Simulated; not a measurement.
# Nb2Mn2Sn2, PBE: a self-consistent calculation at fixed positions

Program: an electronic-structure code (development build), plane waves with its own PAW datasets. The cell is a known structure type with other elements put in, then strained and with its atoms displaced. It was generated, and needn't be a real material.

## Input

Lengths are in Å, energies in eV and positions fractional. Keys for the starting density, mixing and convergence are left out.

```yaml
crystal:
  lattice:
    - [2.121304, 3.831434, -0.012167]
    - [-2.101919, 3.820242, -0.008649]
    - [-0.00551, -0.018822, 6.820702]
  atoms:
    - { symbol: Nb, position: [0.037906, 0.989986, 0.020278], spin: 1, spin_axis: [0.4473, 0.19924, -0.87191] }
    - { symbol: Nb, position: [0.042062, 0.988866, 0.496916], spin: 1, spin_axis: [0.81253, -0.04975, 0.5808] }
    - { symbol: Mn, position: [0.383139, 0.365944, 0.674467], spin: 4.5, spin_axis: [0.99929, 0.02212, -0.03048] }
    - { symbol: Mn, position: [0.722032, 0.588362, 0.202987], spin: 4.5, spin_axis: [0.39828, 0.39763, 0.8266] }
    - { symbol: Sn, position: [0.347074, 0.337911, 0.284266] }
    - { symbol: Sn, position: [0.747895, 0.589945, 0.772702] }
kpoints:
  mp_grid: { grid: [5, 5, 3], shift: [0.0, 0.5, 0.0] }
magnetization:
  noncollinear: true
  spin_orbit: false
scf:
  occupations: { method: fermi_dirac }
hamiltonian:
  pseudopotentials: { kind: paw }
  xc: pbe
basis:
  ecutwfc: 420
```

## Result

- Free energy: -28948.8949 eV per cell, -4824.8158 eV per atom (its zero depends on the PAW datasets)
- Energy extrapolated to zero smearing: -28948.8234 eV per cell
- Valence electrons: 84
- k-points at the start of the run: 75
- Spin: spinor wavefunctions
- Total spin moment of the cell: about (3.2, 0.9, 1.9) μB

Electrons near each atom are the smooth valence density's integral over a sphere (radii in Å: Nb 1.40, Mn 1.40, Sn 1.40). The spheres may overlap, only waves up to 11 Å⁻¹ are summed, and the values aren't ionic charges. The spin moments are the program's own, under a smooth weight round each atom that overlaps its neighbours', so an atom can show some of a neighbour's spin and they needn't add up to the total.

| Atom | Electrons | Spin moment (x, y, z), μB |
|---|---|---|
| Nb 1 | 11.23 | -0.38, -0.11, -0.22 |
| Nb 2 | 11.29 | -0.31, -0.09, -0.18 |
| Mn 3 | 14.75 | 1.94, 0.57, 1.12 |
| Mn 4 | 14.75 | 1.89, 0.56, 1.09 |
| Sn 5 | 12.70 | 0.02, 0.01, 0.01 |
| Sn 6 | 12.60 | 0.02, 0.01, 0.01 |

Long-wave Fourier components of the smooth valence density, as its integral over the cell times exp(-iG·r), in electrons:

| h k l | d, Å | Re | Im |
|---|---|---|---|
| 0 0 1 | 6.821 | -3.28 | -2.43 |
| 1 1 0 | 3.826 | 3.30 | -1.65 |
| 1 0 0 | 3.705 | -0.26 | 1.29 |
| 0 1 0 | 3.689 | -14.3 | -4.52 |
| 0 0 2 | 3.410 | -17.6 | -10.8 |
| 1 1 -1 | 3.345 | 3.30 | -12.4 |
| 1 1 1 | 3.329 | -5.59 | -9.17 |
| 1 0 -1 | 3.262 | 3.31 | 11.2 |
| 1 0 1 | 3.251 | 5.11 | 7.79 |
| 0 1 -1 | 3.247 | -0.41 | 9.08 |
| 0 1 1 | 3.243 | 1.38 | 6.07 |
| 1 1 -2 | 2.553 | 18.0 | 1.15 |
| 1 1 2 | 2.539 | 20.9 | -1.75 |
| 1 0 -2 | 2.514 | 18.9 | -11.7 |

This state isn't known to be the ground state.
